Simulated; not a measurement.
# Tl4V2O7, LDA: a self-consistent calculation at fixed positions

Program: an electronic-structure code (development build), plane waves with its own PAW datasets. The cell is disordered. It was generated, and needn't be a real material.

## Input

Lengths are in Å, energies in eV and positions fractional. Keys for the starting density, mixing and convergence are left out.

```yaml
crystal:
  lattice:
    - [5.861736, 0.023992, -0.03579]
    - [1.065554, 6.353853, -0.605979]
    - [0.399874, 0.57475, 6.93671]
  atoms:
    - { symbol: Tl, position: [0.952186, 0.550745, 0.378664] }
    - { symbol: Tl, position: [0.366715, 0.747465, 0.164433] }
    - { symbol: Tl, position: [0.537326, 0.856189, 0.680266] }
    - { symbol: Tl, position: [0.963126, 0.976842, 0.905198] }
    - { symbol: V, position: [0.418176, 0.240391, 0.214087] }
    - { symbol: V, position: [0.619828, 0.342658, 0.685205] }
    - { symbol: O, position: [0.049851, 0.941525, 0.456443] }
    - { symbol: O, position: [0.224139, 0.47267, 0.924693] }
    - { symbol: O, position: [0.907989, 0.592341, 0.810185] }
    - { symbol: O, position: [0.218003, 0.616168, 0.658618] }
    - { symbol: O, position: [0.747252, 0.901076, 0.232491] }
    - { symbol: O, position: [0.898899, 0.170062, 0.269362] }
    - { symbol: O, position: [0.208512, 0.208155, 0.696388] }
kpoints:
  mp_grid: { grid: [3, 3, 3], shift: [0.5, 0.5, 0.0] }
magnetization:
  spin_polarized: false
scf:
  occupations: { method: fermi_dirac }
  lower_state_search: "off"
hamiltonian:
  pseudopotentials: { kind: paw }
  xc: lda
basis:
  ecutwfc: 420
```

## Result

- Free energy: -54162.3525 eV per cell, -4166.3348 eV per atom (its zero depends on the PAW datasets)
- Energy extrapolated to zero smearing: -54161.9818 eV per cell
- Valence electrons: 120
- k-points at the start of the run: 14
- Spin: not polarised

Electrons near each atom are the smooth valence density's integral over a sphere (radii in Å: Tl 1.40, V 1.40, O 0.95). The spheres may overlap, only waves up to 11 Å⁻¹ are summed, and the values aren't ionic charges.

| Atom | Electrons |
|---|---|
| Tl 1 | 11.11 |
| Tl 2 | 11.15 |
| Tl 3 | 11.13 |
| Tl 4 | 11.11 |
| V 5 | 11.34 |
| V 6 | 11.34 |
| O 7 | 5.19 |
| O 8 | 5.21 |
| O 9 | 5.24 |
| O 10 | 5.23 |
| O 11 | 5.29 |
| O 12 | 5.22 |
| O 13 | 5.23 |

Long-wave Fourier components of the smooth valence density, as the integral over the cell of the density times exp(-iG·r), in electrons:

| h k l | d, Å | Re | Im |
|---|---|---|---|
| 0 0 1 | 6.962 | -3.21 | 3.66 |
| 0 1 0 | 6.377 | 1.07 | 4.60 |
| 1 0 0 | 5.769 | 3.19 | -3.84 |
| 0 1 -1 | 4.730 | 5.90 | 6.10 |
| 1 1 0 | 4.693 | 1.35 | 11.7 |
| 0 1 1 | 4.675 | 4.31 | -4.31 |
| 1 0 1 | 4.562 | -3.16 | -6.89 |
| 1 0 -1 | 4.331 | 0.46 | -4.79 |
| 1 -1 0 | 3.957 | -0.56 | 0.86 |
| 1 1 1 | 3.955 | 8.14 | 8.02 |
| 1 1 -1 | 3.831 | 2.53 | 3.83 |
| 1 -1 1 | 3.507 | 9.97 | 11.5 |
| 0 0 2 | 3.481 | -31.3 | -5.98 |
| 1 -1 -1 | 3.378 | 5.32 | 6.83 |

This state isn't known to be the ground state.
